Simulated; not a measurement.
# Se2Li4, r2SCAN: a self-consistent calculation at fixed positions

Program: an electronic-structure code (development build), plane waves with its own PAW datasets. The cell is strained, with displaced atoms. It was generated, and needn't be a real material.

## Input

Lengths are in Å, energies in eV and positions fractional. Keys for the starting density, mixing and convergence are left out.

```yaml
crystal:
  lattice:
    - [-6.125888, 3.034443, 3.043252]
    - [3.052572, -0.008823, 3.031331]
    - [3.064959, 3.059682, -0.021209]
  atoms:
    - { symbol: Se, position: [0.991667, 0.994147, 0.002785] }
    - { symbol: Se, position: [0.495541, 0.486471, 0.502996] }
    - { symbol: Li, position: [0.121977, 0.378724, 0.360086] }
    - { symbol: Li, position: [0.617955, 0.877499, 0.875052] }
    - { symbol: Li, position: [0.369331, 0.12783, 0.128036] }
    - { symbol: Li, position: [0.871453, 0.613306, 0.61288] }
kpoints:
  mp_grid: { grid: [3, 5, 5], shift: [0.5, 0.5, 0.0] }
magnetization:
  spin_polarized: false
scf:
  occupations: { method: cold, width: 0.0192 }
  lower_state_search: "off"
hamiltonian:
  pseudopotentials: { kind: paw }
  xc: r2scan
total_charge: -2
basis:
  ecutwfc: 500
```

## Result

- Free energy: -11771.3384 eV per cell, -1961.8897 eV per atom (its zero depends on the PAW datasets)
- Energy extrapolated to zero smearing: -11771.3384 eV per cell
- Valence electrons: 46
- k-points at the start of the run: 38
- Spin: not polarised

Electrons near each atom are the smooth valence density's integral over a sphere (radii in Å: Se 1.40, Li 1.40). The spheres may overlap, only waves up to 11 Å⁻¹ are summed, and the values aren't ionic charges.

| Atom | Electrons |
|---|---|
| Se 1 | 15.27 |
| Se 2 | 15.27 |
| Li 3 | 2.84 |
| Li 4 | 2.86 |
| Li 5 | 2.84 |
| Li 6 | 2.86 |

Long-wave Fourier components of the smooth valence density, as its integral over the cell times exp(-iG·r), in electrons:

| h k l | d, Å | Re | Im |
|---|---|---|---|
| 1 0 0 | 7.035 | -0.03 | 0.28 |
| 0 0 1 | 3.697 | 0.01 | -0.24 |
| 1 -1 -1 | 3.683 | 0.14 | 1.36 |
| 0 1 0 | 3.672 | -0.11 | -0.71 |
| 1 0 -1 | 3.544 | 24.0 | 1.40 |
| 1 -1 0 | 3.525 | 23.7 | -0.50 |
| 2 0 0 | 3.517 | 23.8 | 1.92 |
| 0 1 1 | 3.511 | 23.9 | 1.04 |
| 2 -1 -1 | 3.061 | 15.0 | 0.71 |
| 1 0 1 | 3.055 | 15.0 | -0.02 |
| 1 1 0 | 3.039 | 14.8 | 2.01 |
| 2 0 -1 | 2.811 | -0.01 | 0.17 |
| 2 -1 0 | 2.803 | -0.10 | 0.82 |
| 1 1 1 | 2.785 | 0.14 | 0.09 |

This state isn't known to be the ground state.
